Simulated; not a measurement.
# TaIr, PBE0: a self-consistent calculation at fixed positions

Program: an electronic-structure code (development build), plane waves with its own PAW datasets. The system is an isolated atom, molecule or cluster in a periodic box.

## Input

Lengths are in Å, energies in eV and positions fractional. Keys for the starting density, mixing and convergence are left out.

```yaml
crystal:
  lattice:
    - [14.359297, 0.0, 0.0]
    - [0.0, 14.359297, 0.0]
    - [0.0, 0.0, 14.359297]
  atoms:
    - { symbol: Ta, position: [0.5, 0.5, 0.368634011], spin: 3.0 }
    - { symbol: Ir, position: [0.5, 0.5, 0.631365989], spin: 3.0 }
kpoints:
  mp_grid: { grid: [1, 1, 1], shift: [0, 0, 0] }
magnetization:
  spin_polarized: true
scf:
  occupations: { method: fermi_dirac }
hamiltonian:
  pseudopotentials: { kind: paw }
  xc: pbe0
basis:
  ecutwfc: 420
```

## Result

- Free energy: -21851.1332 eV per cell, -10925.5666 eV per atom (its zero depends on the PAW datasets)
- Energy extrapolated to zero smearing: -21851.1332 eV per cell
- Valence electrons: 30
- k-points at the start of the run: 1
- Spin: collinear
- Total spin moment of the cell: about 6.0 μB

Electrons near each atom are the smooth valence density's integral over a sphere (radii in Å: Ta 1.40, Ir 1.40). The spheres may overlap, only waves up to 11 Å⁻¹ are summed, and the values aren't ionic charges. The spin moments are the program's own, from other spheres that don't overlap.

| Atom | Electrons | Spin moment, μB |
|---|---|---|
| Ta 1 | 10.71 | 2.84 |
| Ir 2 | 15.38 | 2.32 |

Long-wave Fourier components of the smooth valence density, as its integral over the cell times exp(-iG·r), in electrons:

| h k l | d, Å | Re | Im |
|---|---|---|---|
| 0 0 1 | 14.359 | -19.8 | 3.20 |
| 0 1 0 | 14.359 | -29.1 | 0.00 |
| 1 0 0 | 14.359 | -29.1 | 0.00 |
| 0 1 1 | 10.154 | 19.2 | -3.19 |
| 0 1 -1 | 10.154 | 19.2 | 3.19 |
| 1 0 1 | 10.154 | 19.2 | -3.19 |
| 1 0 -1 | 10.154 | 19.2 | 3.19 |
| 1 1 0 | 10.154 | 28.2 | 0.00 |
| 1 -1 0 | 10.154 | 28.2 | 0.00 |
| 1 1 1 | 8.290 | -18.6 | 3.17 |
| 1 1 -1 | 8.290 | -18.6 | -3.17 |
| 1 -1 1 | 8.290 | -18.6 | 3.17 |
| 1 -1 -1 | 8.290 | -18.6 | -3.17 |
| 0 0 2 | 7.180 | -1.97 | -4.34 |

This state isn't known to be the ground state.
